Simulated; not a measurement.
# Tb2Cu2Sb4, r2SCAN: a self-consistent calculation at fixed positions

Program: an electronic-structure code (development build), plane waves with its own PAW datasets. The cell is disordered. It was generated, and needn't be a real material.

## Input

Lengths are in Å, energies in eV and positions fractional. Keys for the starting density, mixing and convergence are left out.

```yaml
crystal:
  lattice:
    - [5.916733, -0.693355, 0.015262]
    - [0.585426, 6.660639, -0.249996]
    - [1.515929, 0.223461, 4.821085]
  atoms:
    - { symbol: Tb, position: [0.677503, 0.192222, 0.790152] }
    - { symbol: Tb, position: [0.897468, 0.748281, 0.866818] }
    - { symbol: Cu, position: [0.407794, 0.556535, 0.022567] }
    - { symbol: Cu, position: [0.131366, 0.27129, 0.930008] }
    - { symbol: Sb, position: [0.012251, 0.976682, 0.31856] }
    - { symbol: Sb, position: [0.720441, 0.412212, 0.27145] }
    - { symbol: Sb, position: [0.440049, 0.056829, 0.376863] }
    - { symbol: Sb, position: [0.388837, 0.664229, 0.523772] }
kpoints:
  mp_grid: { grid: [3, 3, 4], shift: [0.0, 0.0, 0.5] }
magnetization:
  spin_polarized: false
scf:
  occupations: { method: fermi_dirac, width: 0.0191 }
  lower_state_search: standard
hamiltonian:
  pseudopotentials: { kind: paw }
  xc: r2scan
basis:
  ecutwfc: 500
```

## Result

- Free energy: -59160.9280 eV per cell, -7395.1160 eV per atom (its zero depends on the PAW datasets)
- Energy extrapolated to zero smearing: -59160.9200 eV per cell
- Valence electrons: 136
- k-points at the start of the run: 18
- Spin: not polarised

Electrons near each atom are the smooth valence density's integral over a sphere (radii in Å: Tb 1.40, Cu 1.40, Sb 1.40). The spheres may overlap, only waves up to 11 Å⁻¹ are summed, and the values aren't ionic charges.

| Atom | Electrons |
|---|---|
| Tb 1 | 16.98 |
| Tb 2 | 16.88 |
| Cu 3 | 18.50 |
| Cu 4 | 18.37 |
| Sb 5 | 13.31 |
| Sb 6 | 13.40 |
| Sb 7 | 13.36 |
| Sb 8 | 13.32 |

Long-wave Fourier components of the smooth valence density, as its integral over the cell times exp(-iG·r), in electrons:

| h k l | d, Å | Re | Im |
|---|---|---|---|
| 0 1 0 | 6.681 | -5.97 | -8.75 |
| 1 0 0 | 5.687 | -8.11 | 0.29 |
| 0 0 1 | 4.829 | 19.3 | 1.57 |
| 1 -1 0 | 4.421 | 11.3 | 3.46 |
| 1 0 1 | 4.376 | 7.65 | 5.10 |
| 1 1 0 | 4.245 | 21.8 | 4.72 |
| 0 1 1 | 4.000 | -19.2 | -11.9 |
| 0 1 -1 | 3.832 | -22.4 | -6.58 |
| 1 1 1 | 3.676 | -26.5 | -3.55 |
| 1 -1 1 | 3.645 | 11.5 | 8.79 |
| 0 2 0 | 3.341 | -8.67 | -17.9 |
| 1 0 -1 | 3.238 | 17.1 | -9.27 |
| 1 -1 -1 | 2.977 | 32.3 | 16.2 |
| 1 -2 0 | 2.934 | -9.45 | -32.7 |

This state isn't known to be the ground state.
